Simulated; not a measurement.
# CoCa7S8, PBE +U: a self-consistent calculation at fixed positions

Program: an electronic-structure code (development build), plane waves with its own PAW datasets. The cell is a crystal's, with a point defect. It was generated, and needn't be a real material.

## Input

Lengths are in Å, energies in eV and positions fractional. Keys for the starting density, mixing and convergence are left out.

```yaml
crystal:
  lattice:
    - [0.0, 5.66045492, 5.66045492]
    - [5.66045492, 0.0, 5.66045492]
    - [5.66045492, 5.66045492, 0.0]
  atoms:
    - { symbol: Co, position: [0.0, 0.0, 0.0], spin: 3.0 }
    - { symbol: Ca, position: [0.0, 0.0, 0.5] }
    - { symbol: Ca, position: [0.0, 0.5, 0.0] }
    - { symbol: Ca, position: [0.0, 0.5, 0.5] }
    - { symbol: Ca, position: [0.5, 0.0, 0.0] }
    - { symbol: Ca, position: [0.5, 0.0, 0.5] }
    - { symbol: Ca, position: [0.5, 0.5, 0.0] }
    - { symbol: Ca, position: [0.5, 0.5, 0.5] }
    - { symbol: S, position: [0.25, 0.25, 0.25] }
    - { symbol: S, position: [0.255467615, 0.255467615, 0.744532385] }
    - { symbol: S, position: [0.255467615, 0.744532385, 0.255467615] }
    - { symbol: S, position: [0.255467615, 0.744532385, 0.744532385] }
    - { symbol: S, position: [0.744532385, 0.255467615, 0.255467615] }
    - { symbol: S, position: [0.744532385, 0.255467615, 0.744532385] }
    - { symbol: S, position: [0.744532385, 0.744532385, 0.255467615] }
    - { symbol: S, position: [0.75, 0.75, 0.75] }
kpoints:
  mp_grid: { grid: [3, 3, 3], shift: [0.0, 0.0, 0.0] }
magnetization:
  spin_polarized: true
scf:
  occupations: { method: fermi_dirac, width: 0.0779 }
hamiltonian:
  pseudopotentials: { kind: paw }
  xc: pbe
  hubbard:
    projectors: all-electron-ortho-atomic
    sites: [{ species: Co, l: d, u_eff: 6.75 }]
basis:
  ecutwfc: 420
```

## Result

- Free energy: -25088.3368 eV per cell, -1568.0210 eV per atom (its zero depends on the PAW datasets)
- Energy extrapolated to zero smearing: -25088.3368 eV per cell
- Valence electrons: 135
- k-points at the start of the run: 14 (the crystal's symmetry wasn't imposed)
- Spin: collinear
- Total spin moment of the cell: about 3.0 μB

Electrons near each atom are the smooth valence density's integral over a sphere (radii in Å: Co 1.39, Ca 1.40, S 1.32). The spheres may overlap, only waves up to 11 Å⁻¹ are summed, and the values aren't ionic charges. The spin moments are the program's own, from other spheres that don't overlap.

| Atom | Electrons | Spin moment, μB |
|---|---|---|
| Co 1 | 15.47 | 2.85 |
| Ca 2 | 8.46 | 0.00 |
| Ca 3 | 8.46 | 0.00 |
| Ca 4 | 8.46 | 0.00 |
| Ca 5 | 8.46 | 0.00 |
| Ca 6 | 8.46 | 0.00 |
| Ca 7 | 8.46 | 0.00 |
| Ca 8 | 8.55 | 0.01 |
| S 9 | 5.42 | 0.00 |
| S 10 | 5.37 | 0.01 |
| S 11 | 5.37 | 0.01 |
| S 12 | 5.37 | 0.01 |
| S 13 | 5.37 | 0.01 |
| S 14 | 5.37 | 0.01 |
| S 15 | 5.37 | 0.01 |
| S 16 | 5.42 | 0.00 |

Eigenvalues of the Hubbard occupation matrices (spin up; spin down):

- Co 1 3d: 1.00 1.00 1.00 1.00 1.00; 0.01 0.08 0.08 1.00 1.00

Long-wave Fourier components of the smooth valence density, as its integral over the cell times exp(-iG·r), in electrons:

| h k l | d, Å | Re | Im |
|---|---|---|---|
| 0 0 1 | 6.536 | 6.01 | 0.00 |
| 0 1 0 | 6.536 | 6.01 | 0.00 |
| 1 0 0 | 6.536 | 6.01 | 0.00 |
| 1 1 1 | 6.536 | 6.01 | 0.00 |
| 0 1 1 | 5.660 | 7.08 | 0.00 |
| 1 0 1 | 5.660 | 7.08 | 0.00 |
| 1 1 0 | 5.660 | 7.08 | 0.00 |
| 0 1 -1 | 4.003 | 7.04 | 0.00 |
| 1 0 -1 | 4.003 | 7.04 | 0.00 |
| 1 1 2 | 4.003 | 7.04 | 0.00 |
| 1 2 1 | 4.003 | 7.02 | 0.00 |
| 1 -1 0 | 4.003 | 7.02 | 0.00 |
| 2 1 1 | 4.003 | 7.02 | 0.00 |
| 0 1 2 | 3.413 | 7.10 | 0.00 |

This state isn't known to be the ground state.
